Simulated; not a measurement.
# Hg6Th2, PBE: a self-consistent calculation at fixed positions

Program: an electronic-structure code (development build), plane waves with its own PAW datasets. The cell is strained, with displaced atoms. It was generated, and needn't be a real material.

## Input

Lengths are in Å, energies in eV and positions fractional. Keys for the starting density, mixing and convergence are left out.

```yaml
crystal:
  lattice:
    - [6.723095, -0.04955, 0.046829]
    - [-3.40446, 5.760569, -0.065882]
    - [0.034181, -0.035792, 4.818633]
  atoms:
    - { symbol: Hg, position: [0.802681, 0.614803, 0.278614] }
    - { symbol: Hg, position: [0.129857, 0.822025, 0.787281] }
    - { symbol: Hg, position: [0.312953, 0.115421, 0.272885] }
    - { symbol: Hg, position: [0.100325, 0.350871, 0.73489] }
    - { symbol: Hg, position: [0.839665, 0.209731, 0.278604] }
    - { symbol: Hg, position: [0.612237, 0.820163, 0.763143] }
    - { symbol: Th, position: [0.33134, 0.665239, 0.247756] }
    - { symbol: Th, position: [0.626469, 0.31064, 0.757243] }
kpoints:
  mp_grid: { grid: [3, 3, 4], shift: [0.5, 0.0, 0.5] }
magnetization:
  spin_polarized: false
scf:
  occupations: { method: fermi_dirac }
  lower_state_search: "off"
hamiltonian:
  pseudopotentials: { kind: paw }
  xc: pbe
basis:
  ecutwfc: 420
```

## Result

- Free energy: -109348.1433 eV per cell, -13668.5179 eV per atom (its zero depends on the PAW datasets)
- Energy extrapolated to zero smearing: -109348.0900 eV per cell
- Valence electrons: 144
- k-points at the start of the run: 18
- Spin: not polarised

Electrons near each atom are the smooth valence density's integral over a sphere (radii in Å: Hg 1.40, Th 1.40). The spheres may overlap, only waves up to 11 Å⁻¹ are summed, and the values aren't ionic charges.

| Atom | Electrons |
|---|---|
| Hg 1 | 18.76 |
| Hg 2 | 18.71 |
| Hg 3 | 18.75 |
| Hg 4 | 18.79 |
| Hg 5 | 18.81 |
| Hg 6 | 18.75 |
| Th 7 | 8.62 |
| Th 8 | 8.63 |

Long-wave Fourier components of the smooth valence density, as the integral over the cell of the density times exp(-iG·r), in electrons:

| h k l | d, Å | Re | Im |
|---|---|---|---|
| 1 -1 0 | 5.837 | -9.15 | -2.39 |
| 1 0 0 | 5.763 | 10.8 | 2.10 |
| 0 1 0 | 5.735 | 1.55 | -0.11 |
| 0 0 1 | 4.818 | -4.17 | 0.12 |
| 1 -1 1 | 3.752 | -22.9 | -2.09 |
| 0 1 -1 | 3.716 | 20.8 | 6.35 |
| 1 0 1 | 3.704 | 11.7 | -1.04 |
| 1 0 -1 | 3.688 | -14.4 | -5.94 |
| 1 -1 -1 | 3.680 | 21.0 | 0.06 |
| 0 1 1 | 3.663 | -15.9 | 8.12 |
| 2 -1 0 | 3.361 | -20.1 | -1.01 |
| 1 -2 0 | 3.345 | -14.1 | -14.3 |
| 1 1 0 | 3.303 | -14.5 | -20.4 |
| 2 -2 0 | 2.918 | -55.0 | -14.5 |

This state isn't known to be the ground state.
